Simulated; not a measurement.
# As2, PBE: a self-consistent calculation at fixed positions

Program: an electronic-structure code (development build), plane waves with its own PAW datasets. The system is an isolated atom, molecule or cluster in a periodic box.

## Input

Lengths are in Å, energies in eV and positions fractional. Keys for the starting density, mixing and convergence are left out.

```yaml
crystal:
  lattice:
    - [10.777132, 0.0, 0.0]
    - [0.0, 8.773398, 0.0]
    - [0.0, 0.0, 7.096503]
  atoms:
    - { symbol: As, position: [0.129886, 0.801433, 0.526115] }
    - { symbol: As, position: [0.243181, 0.753352, 0.273512] }
kpoints:
  mp_grid: { grid: [1, 1, 1], shift: [0.0, 0.0, 0.0] }
magnetization:
  spin_polarized: false
scf:
  occupations: { method: fermi_dirac }
  lower_state_search: "off"
hamiltonian:
  pseudopotentials: { kind: paw }
  xc: pbe
basis:
  ecutwfc: 420
```

## Result

- Free energy: -9710.4608 eV per cell, -4855.2304 eV per atom (its zero depends on the PAW datasets)
- Energy extrapolated to zero smearing: -9710.4608 eV per cell
- Valence electrons: 30
- k-points at the start of the run: 1
- Spin: not polarised

Electrons near each atom are the smooth valence density's integral over a sphere (radii in Å: As 1.40). The spheres may overlap, only waves up to 11 Å⁻¹ are summed, and the values aren't ionic charges.

| Atom | Electrons |
|---|---|
| As 1 | 13.85 |
| As 2 | 13.85 |

Long-wave Fourier components of the smooth valence density, as its integral over the cell times exp(-iG·r), in electrons:

| h k l | d, Å | Re | Im |
|---|---|---|---|
| 1 0 0 | 10.777 | 10.5 | -24.9 |
| 0 1 0 | 8.773 | 4.79 | 27.5 |
| 0 0 1 | 7.096 | -15.6 | -11.4 |
| 1 1 0 | 6.804 | 26.0 | 6.00 |
| 1 -1 0 | 6.804 | -20.1 | -12.9 |
| 1 0 1 | 5.927 | -20.6 | 12.4 |
| 1 0 -1 | 5.927 | 2.52 | 10.7 |
| 0 1 1 | 5.518 | 6.78 | -13.8 |
| 0 1 -1 | 5.518 | -15.0 | -14.5 |
| 2 0 0 | 5.389 | -13.7 | -14.1 |
| 1 1 1 | 4.911 | -13.7 | -15.8 |
| 1 1 -1 | 4.911 | -12.6 | 5.38 |
| 1 -1 1 | 4.911 | 8.75 | 22.5 |
| 1 -1 -1 | 4.911 | 6.89 | -0.40 |

This state isn't known to be the ground state.
